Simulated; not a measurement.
# I2, PBE: a self-consistent calculation at fixed positions

Program: an electronic-structure code (development build), plane waves with its own PAW datasets. The system is an isolated atom, molecule or cluster in a periodic box.

## Input

Lengths are in Å, energies in eV and positions fractional. Keys for the starting density, mixing and convergence are left out.

```yaml
crystal:
  lattice:
    - [6.834713, 0.0, 0.0]
    - [0.0, 10.726839, 0.0]
    - [0.0, 0.0, 12.163366]
  atoms:
    - { symbol: I, position: [0.643714, 0.645735, 0.675162] }
    - { symbol: I, position: [0.792885, 0.824022, 0.905611] }
kpoints:
  mp_grid: { grid: [1, 1, 1], shift: [0.0, 0.0, 0.0] }
magnetization:
  spin_polarized: false
scf:
  occupations: { method: fermi_dirac }
  lower_state_search: "off"
hamiltonian:
  pseudopotentials: { kind: paw }
  xc: pbe
basis:
  ecutwfc: 420
```

## Result

- Free energy: -15024.0979 eV per cell, -7512.0490 eV per atom (its zero depends on the PAW datasets)
- Energy extrapolated to zero smearing: -15023.9784 eV per cell
- Valence electrons: 34
- k-points at the start of the run: 1
- Spin: not polarised

Electrons near each atom are the smooth valence density's integral over a sphere (radii in Å: I 1.40). The spheres may overlap, only waves up to 11 Å⁻¹ are summed, and the values aren't ionic charges.

| Atom | Electrons |
|---|---|
| I 1 | 14.87 |
| I 2 | 14.87 |

Long-wave Fourier components of the smooth valence density, as its integral over the cell times exp(-iG·r), in electrons:

| h k l | d, Å | Re | Im |
|---|---|---|---|
| 0 0 1 | 12.163 | 6.17 | 23.8 |
| 0 1 0 | 10.727 | -2.60 | 27.3 |
| 0 1 1 | 8.045 | -8.81 | 1.41 |
| 0 1 -1 | 8.045 | 28.8 | 10.5 |
| 1 0 0 | 6.835 | -5.32 | 26.4 |
| 0 0 2 | 6.082 | -3.22 | 1.79 |
| 1 0 1 | 5.958 | -10.8 | 0.59 |
| 1 0 -1 | 5.958 | 25.3 | 12.3 |
| 1 1 0 | 5.764 | -14.3 | -4.33 |
| 1 -1 0 | 5.764 | 28.4 | 2.97 |
| 0 2 0 | 5.363 | -12.1 | -2.33 |
| 0 1 2 | 5.290 | 4.76 | 10.9 |
| 0 1 -2 | 5.290 | 10.0 | -14.6 |
| 1 1 1 | 5.209 | -0.20 | 4.98 |

This state isn't known to be the ground state.
